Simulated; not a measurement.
# Gd2Mn2Si2, a composed functional: a self-consistent calculation at fixed positions

Program: an electronic-structure code (development build), plane waves with its own PAW datasets. The cell is disordered. It was generated, and needn't be a real material.

## Input

Lengths are in Å, energies in eV and positions fractional. Keys for the starting density, mixing and convergence are left out.

```yaml
crystal:
  lattice:
    - [6.18368, 0.504157, -0.888185]
    - [-0.999433, 4.350803, 0.29156]
    - [-0.213409, -0.485316, 4.492441]
  atoms:
    - { symbol: Gd, position: [0.578978, 0.128158, 0.684936] }
    - { symbol: Gd, position: [0.1373, 0.157533, 0.166572] }
    - { symbol: Mn, position: [0.569214, 0.697012, 0.187249] }
    - { symbol: Mn, position: [0.275056, 0.558434, 0.712153] }
    - { symbol: Si, position: [0.885358, 0.60118, 0.982326] }
    - { symbol: Si, position: [0.905414, 0.60101, 0.488181] }
kpoints:
  mp_grid: { grid: [3, 4, 4], shift: [0.5, 0.5, 0.0] }
magnetization:
  spin_polarized: false
scf:
  occupations: { method: fermi_dirac }
  lower_state_search: standard
hamiltonian:
  pseudopotentials: { kind: paw }
  xc: { exchange: r2scan, correlation: pbe }
basis:
  ecutwfc: 500
```

## Result

- Free energy: -27755.2402 eV per cell, -4625.8734 eV per atom (its zero depends on the PAW datasets)
- Energy extrapolated to zero smearing: -27755.0418 eV per cell
- Valence electrons: 74
- k-points at the start of the run: 24
- Spin: not polarised

Electrons near each atom are the smooth valence density's integral over a sphere (radii in Å: Gd 1.40, Mn 1.40, Si 1.40). The spheres may overlap, only waves up to 11 Å⁻¹ are summed, and the values aren't ionic charges.

| Atom | Electrons |
|---|---|
| Gd 1 | 15.92 |
| Gd 2 | 15.91 |
| Mn 3 | 14.45 |
| Mn 4 | 14.43 |
| Si 5 | 3.80 |
| Si 6 | 3.74 |

Long-wave Fourier components of the smooth valence density, as its integral over the cell times exp(-iG·r), in electrons:

| h k l | d, Å | Re | Im |
|---|---|---|---|
| 1 0 0 | 6.066 | -13.3 | -8.44 |
| 0 0 1 | 4.428 | 3.31 | 1.40 |
| 0 1 0 | 4.414 | -2.66 | -2.14 |
| 1 0 -1 | 3.982 | 2.64 | 7.01 |
| 1 -1 0 | 3.877 | 5.28 | 14.3 |
| 1 1 0 | 3.325 | -4.60 | -1.48 |
| 1 0 1 | 3.274 | 6.48 | -9.91 |
| 0 1 -1 | 3.225 | -3.95 | 6.39 |
| 0 1 1 | 3.035 | 5.81 | -3.09 |
| 1 -1 -1 | 3.034 | 11.5 | 29.6 |
| 2 0 0 | 3.033 | 1.50 | -22.1 |
| 1 1 -1 | 2.885 | 33.2 | -20.7 |
| 1 -1 1 | 2.812 | 13.0 | -23.3 |
| 2 0 -1 | 2.779 | 12.4 | 3.68 |

This state isn't known to be the ground state.
